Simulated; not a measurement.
# Cu2Ti4S8, r2SCAN: a self-consistent calculation at fixed positions

Program: an electronic-structure code (development build), plane waves with its own PAW datasets. The cell is a slab in vacuum. It was generated, and needn't be a real material.

## Input

Lengths are in Å, energies in eV and positions fractional. Keys for the starting density, mixing and convergence are left out.

```yaml
crystal:
  lattice:
    - [7.029796, 0.0, 0.0]
    - [-3.579224, 6.240098, 0.0]
    - [0.0, 0.0, 15.263687]
  atoms:
    - { symbol: Cu, position: [0.314948, 0.197473, 0.072387] }
    - { symbol: Cu, position: [0.315842, 0.193657, 0.35357] }
    - { symbol: Ti, position: [0.316884, 0.689044, 0.210863] }
    - { symbol: Ti, position: [0.79682, 0.158322, 0.209075] }
    - { symbol: Ti, position: [0.812856, 0.692864, 0.21116] }
    - { symbol: Ti, position: [0.971165, 0.507924, 0.018927] }
    - { symbol: S, position: [0.674789, 0.364303, 0.125094] }
    - { symbol: S, position: [0.476261, 0.531068, 0.295576] }
    - { symbol: S, position: [0.130572, 0.366704, 0.117158] }
    - { symbol: S, position: [0.657857, 0.849848, 0.122594] }
    - { symbol: S, position: [0.144436, 0.835135, 0.129079] }
    - { symbol: S, position: [0.978561, 0.021081, 0.292268] }
    - { symbol: S, position: [0.977578, 0.509731, 0.306402] }
    - { symbol: S, position: [0.49871, 0.013858, 0.29632] }
kpoints:
  mp_grid: { grid: [3, 3, 1], shift: [0.0, 0.5, 0.0] }
magnetization:
  spin_polarized: false
scf:
  occupations: { method: fermi_dirac }
  lower_state_search: "off"
hamiltonian:
  pseudopotentials: { kind: paw }
  xc: r2scan
basis:
  ecutwfc: 500
```

## Result

- Free energy: -30537.9546 eV per cell, -2181.2825 eV per atom (its zero depends on the PAW datasets)
- Energy extrapolated to zero smearing: -30537.7858 eV per cell
- Valence electrons: 134
- k-points at the start of the run: 5
- Spin: not polarised

Electrons near each atom are the smooth valence density's integral over a sphere (radii in Å: Cu 1.40, Ti 1.40, S 1.32). The spheres may overlap, only waves up to 11 Å⁻¹ are summed, and the values aren't ionic charges.

| Atom | Electrons |
|---|---|
| Cu 1 | 18.41 |
| Cu 2 | 18.43 |
| Ti 3 | 11.06 |
| Ti 4 | 11.15 |
| Ti 5 | 11.04 |
| Ti 6 | 10.67 |
| S 7 | 5.50 |
| S 8 | 5.41 |
| S 9 | 5.50 |
| S 10 | 5.49 |
| S 11 | 5.49 |
| S 12 | 5.43 |
| S 13 | 5.26 |
| S 14 | 5.43 |

Long-wave Fourier components of the smooth valence density, as its integral over the cell times exp(-iG·r), in electrons:

| h k l | d, Å | Re | Im |
|---|---|---|---|
| 0 0 1 | 15.264 | 35.3 | -97.3 |
| 0 0 2 | 7.632 | -29.0 | -24.4 |
| 0 1 0 | 6.240 | -1.38 | -21.0 |
| 1 -1 0 | 6.152 | 7.68 | -16.2 |
| 1 0 0 | 6.098 | 0.13 | -18.8 |
| 0 1 1 | 5.776 | -18.5 | -5.52 |
| 0 1 -1 | 5.776 | -0.17 | 2.00 |
| 1 -1 1 | 5.706 | -13.4 | -10.5 |
| 1 -1 -1 | 5.706 | -1.69 | 4.00 |
| 1 0 1 | 5.663 | 0.41 | 3.87 |
| 1 0 -1 | 5.663 | 18.0 | -3.95 |
| 0 0 3 | 5.088 | 10.4 | -7.43 |
| 0 1 2 | 4.831 | 1.18 | -9.51 |
| 0 1 -2 | 4.831 | -14.3 | -18.9 |

This state isn't known to be the ground state.
